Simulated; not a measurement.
# OBeTi3, PBE with spin-orbit coupling: a self-consistent calculation at fixed positions

Program: an electronic-structure code (development build), plane waves with its own PAW datasets. The cell is a known structure type with other elements put in, at an estimated volume. It was generated, and needn't be a real material.

## Input

Lengths are in Å, energies in eV and positions fractional. Keys for the starting density, mixing and convergence are left out.

```yaml
crystal:
  lattice:
    - [3.98028951, 0.0, 0.0]
    - [0.0, 3.98028951, 0.0]
    - [0.0, 0.0, 3.98028951]
  atoms:
    - { symbol: O, position: [0.5, 0.5, 0.5] }
    - { symbol: Be, position: [0.0, 0.0, 0.0] }
    - { symbol: Ti, position: [0.0, 0.5, 0.5], spin: 1, spin_axis: [0.0, 0.0, 1.0] }
    - { symbol: Ti, position: [0.5, 0.0, 0.5], spin: 1, spin_axis: [0.0, 0.0, 1.0] }
    - { symbol: Ti, position: [0.5, 0.5, 0.0], spin: 1, spin_axis: [0.0, 0.0, 1.0] }
kpoints:
  mp_grid: { grid: [5, 5, 5], shift: [0.5, 0.5, 0.5] }
magnetization:
  noncollinear: true
  spin_orbit: true
scf:
  occupations: { method: gaussian, width: 0.0508 }
hamiltonian:
  pseudopotentials: { kind: paw_fr }
  xc: pbe
basis:
  ecutwfc: 420
```

## Result

- Free energy: -8161.9643 eV per cell, -1632.3929 eV per atom (its zero depends on the PAW datasets)
- Energy extrapolated to zero smearing: -8161.9610 eV per cell
- Valence electrons: 44
- k-points at the start of the run: 18
- Spin: spinor wavefunctions
- Total spin moment of the cell: about (0.0, 0.0, 0.4) μB

Electrons near each atom are the smooth valence density's integral over a sphere (radii in Å: O 0.95, Be 1.31, Ti 1.40). The spheres may overlap, only waves up to 11 Å⁻¹ are summed, and the values aren't ionic charges. The spin moments are the program's own, under a smooth weight round each atom that overlaps its neighbours', so an atom can show some of a neighbour's spin and they needn't add up to the total.

| Atom | Electrons | Spin moment (x, y, z), μB |
|---|---|---|
| O 1 | 5.95 | 0.00, 0.00, 0.04 |
| Be 2 | 1.81 | 0.00, 0.00, 0.00 |
| Ti 3 | 11.40 | 0.00, 0.00, 0.09 |
| Ti 4 | 11.40 | 0.00, 0.00, 0.09 |
| Ti 5 | 11.40 | 0.00, 0.00, 0.09 |

Long-wave Fourier components of the smooth valence density, as its integral over the cell times exp(-iG·r), in electrons:

| h k l | d, Å | Re | Im |
|---|---|---|---|
| 0 0 1 | 3.980 | -12.7 | 0.00 |
| 0 1 0 | 3.980 | -12.7 | 0.00 |
| 1 0 0 | 3.980 | -12.7 | 0.00 |
| 0 1 1 | 2.814 | -2.31 | 0.00 |
| 0 1 -1 | 2.814 | -2.31 | 0.00 |
| 1 0 1 | 2.814 | -2.31 | 0.00 |
| 1 0 -1 | 2.814 | -2.31 | 0.00 |
| 1 1 0 | 2.814 | -2.31 | 0.00 |
| 1 -1 0 | 2.814 | -2.31 | 0.00 |
| 1 1 1 | 2.298 | 13.6 | 0.00 |
| 1 1 -1 | 2.298 | 13.6 | 0.00 |
| 1 -1 1 | 2.298 | 13.6 | 0.00 |
| 1 -1 -1 | 2.298 | 13.6 | 0.00 |
| 0 0 2 | 1.990 | 17.5 | 0.00 |

This state isn't known to be the ground state.
